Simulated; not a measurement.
# Ir4Ge8Tb4, PBE: a self-consistent calculation at fixed positions

Program: an electronic-structure code (development build), plane waves with its own PAW datasets. The cell is strained, with displaced atoms. It was generated, and needn't be a real material.

## Input

Lengths are in Å, energies in eV and positions fractional. Keys for the starting density, mixing and convergence are left out.

```yaml
crystal:
  lattice:
    - [0.040238, -0.00183, 8.658934]
    - [4.094769, 0.064484, 0.019448]
    - [2.147956, 7.737552, -4.321399]
  atoms:
    - { symbol: Ir, position: [0.399624, 0.349014, 0.288419] }
    - { symbol: Ir, position: [0.099941, 0.652201, 0.699577] }
    - { symbol: Ir, position: [0.60627, 0.653973, 0.713679] }
    - { symbol: Ir, position: [0.888157, 0.35262, 0.282848] }
    - { symbol: Ge, position: [0.645221, 0.191736, 0.602545] }
    - { symbol: Ge, position: [0.044048, 0.784216, 0.409504] }
    - { symbol: Ge, position: [0.356065, 0.795844, 0.39904] }
    - { symbol: Ge, position: [0.94461, 0.194728, 0.592543] }
    - { symbol: Ge, position: [0.573511, 0.42124, 0.152876] }
    - { symbol: Ge, position: [0.432501, 0.600399, 0.853319] }
    - { symbol: Tb, position: [0.258621, 0.991451, 0.998443] }
    - { symbol: Tb, position: [0.735715, 0.012658, 0.994813] }
    - { symbol: Ge, position: [0.079544, 0.416159, 0.158673] }
    - { symbol: Ge, position: [0.918145, 0.557658, 0.848231] }
    - { symbol: Tb, position: [0.70941, 0.798219, 0.418083] }
    - { symbol: Tb, position: [0.293563, 0.221354, 0.58117] }
kpoints:
  mp_grid: { grid: [3, 5, 3], shift: [0.5, 0.5, 0.0] }
magnetization:
  spin_polarized: false
scf:
  occupations: { method: fermi_dirac }
  lower_state_search: "off"
hamiltonian:
  pseudopotentials: { kind: paw }
  xc: pbe
basis:
  ecutwfc: 420
```

## Result

- Free energy: -121865.3150 eV per cell, -7616.5822 eV per atom (its zero depends on the PAW datasets)
- Energy extrapolated to zero smearing: -121863.7530 eV per cell
- Valence electrons: 256
- k-points at the start of the run: 23
- Spin: not polarised

Electrons near each atom are the smooth valence density's integral over a sphere (radii in Å: Ir 1.40, Ge 1.40, Tb 1.40). The spheres may overlap, only waves up to 11 Å⁻¹ are summed, and the values aren't ionic charges.

| Atom | Electrons |
|---|---|
| Ir 1 | 16.46 |
| Ir 2 | 16.42 |
| Ir 3 | 16.49 |
| Ir 4 | 16.40 |
| Ge 5 | 13.63 |
| Ge 6 | 13.63 |
| Ge 7 | 13.55 |
| Ge 8 | 13.61 |
| Ge 9 | 13.60 |
| Ge 10 | 13.48 |
| Tb 11 | 16.95 |
| Tb 12 | 16.98 |
| Ge 13 | 13.33 |
| Ge 14 | 13.32 |
| Tb 15 | 17.14 |
| Tb 16 | 17.12 |

Long-wave Fourier components of the smooth valence density, as its integral over the cell times exp(-iG·r), in electrons:

| h k l | d, Å | Re | Im |
|---|---|---|---|
| 0 0 1 | 7.702 | -23.8 | -0.10 |
| 1 0 -1 | 7.550 | -2.43 | 0.26 |
| 1 0 0 | 7.546 | -3.90 | 2.98 |
| 1 0 -2 | 4.418 | 1.52 | 0.51 |
| 1 0 1 | 4.415 | -6.03 | 0.47 |
| 2 0 -1 | 4.329 | -23.1 | -0.96 |
| 0 1 1 | 3.987 | -23.3 | 0.68 |
| 0 1 0 | 3.925 | -19.8 | -0.07 |
| 0 0 2 | 3.851 | -0.58 | -0.36 |
| 2 0 -2 | 3.775 | -0.60 | 0.82 |
| 2 0 0 | 3.773 | -0.72 | 0.63 |
| 1 1 0 | 3.714 | -3.26 | -0.16 |
| 1 -1 -1 | 3.687 | -4.50 | 0.48 |
| 1 1 1 | 3.383 | 5.37 | -6.83 |

This state isn't known to be the ground state.
